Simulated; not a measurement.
# Ta3Se8, RPBE: a self-consistent calculation at fixed positions

Program: an electronic-structure code (development build), plane waves with its own PAW datasets. The cell is a crystal's, with a point defect. It was generated, and needn't be a real material.

## Input

Lengths are in Å, energies in eV and positions fractional. Keys for the starting density, mixing and convergence are left out.

```yaml
crystal:
  lattice:
    - [1.703099, 2.873318, 0.02562]
    - [-1.724509, 2.88568, 0.010717]
    - [0.110744, 0.155889, 24.893302]
  atoms:
    - { symbol: Ta, position: [0.332963, 0.337443, 0.630129] }
    - { symbol: Ta, position: [0.339044, 0.36042, 0.882974] }
    - { symbol: Ta, position: [0.667391, 0.682749, 0.385247] }
    - { symbol: Se, position: [0.952352, 0.034778, 0.174398] }
    - { symbol: Se, position: [0.958114, 0.050373, 0.678909] }
    - { symbol: Se, position: [0.390218, 0.310341, 0.300776] }
    - { symbol: Se, position: [0.666908, 0.643194, 0.803726] }
    - { symbol: Se, position: [0.320782, 0.334549, 0.445375] }
    - { symbol: Se, position: [0.621437, 0.698162, 0.942805] }
    - { symbol: Se, position: [0.008492, 0.982378, 0.047141] }
    - { symbol: Se, position: [0.995286, 0.006549, 0.548905] }
kpoints:
  mp_grid: { grid: [6, 6, 1], shift: [0.0, 0.0, 0.5] }
magnetization:
  spin_polarized: false
scf:
  occupations: { method: fermi_dirac }
  lower_state_search: "off"
hamiltonian:
  pseudopotentials: { kind: paw }
  xc: rpbe
total_charge: -1
basis:
  ecutwfc: 420
```

## Result

- Free energy: -73625.0072 eV per cell, -6693.1825 eV per atom (its zero depends on the PAW datasets)
- Energy extrapolated to zero smearing: -73624.8739 eV per cell
- Valence electrons: 168
- k-points at the start of the run: 20
- Spin: not polarised

Electrons near each atom are the smooth valence density's integral over a sphere (radii in Å: Ta 1.40, Se 1.40). The spheres may overlap, only waves up to 11 Å⁻¹ are summed, and the values aren't ionic charges.

| Atom | Electrons |
|---|---|
| Ta 1 | 11.75 |
| Ta 2 | 11.41 |
| Ta 3 | 11.31 |
| Se 4 | 14.54 |
| Se 5 | 15.88 |
| Se 6 | 14.90 |
| Se 7 | 15.04 |
| Se 8 | 15.44 |
| Se 9 | 15.46 |
| Se 10 | 14.58 |
| Se 11 | 15.01 |

Long-wave Fourier components of the smooth valence density, as its integral over the cell times exp(-iG·r), in electrons:

| h k l | d, Å | Re | Im |
|---|---|---|---|
| 0 0 1 | 24.891 | -8.26 | 10.0 |
| 0 0 2 | 12.445 | 7.95 | 8.90 |
| 0 0 3 | 8.297 | 7.65 | 7.28 |
| 0 0 4 | 6.223 | -17.3 | 7.50 |
| 0 0 5 | 4.978 | 4.41 | -8.62 |
| 0 0 6 | 4.149 | 10.2 | 3.50 |
| 0 0 7 | 3.556 | -2.56 | -3.88 |
| 0 0 8 | 3.111 | -57.0 | -37.8 |
| 0 1 0 | 2.955 | 12.3 | -10.2 |
| 1 0 0 | 2.936 | 6.12 | 0.44 |
| 0 1 -1 | 2.935 | 13.8 | 27.0 |
| 0 1 1 | 2.934 | -9.12 | 16.6 |
| 1 0 1 | 2.920 | -9.76 | 15.8 |
| 1 0 -1 | 2.911 | 9.82 | 16.6 |

This state isn't known to be the ground state.
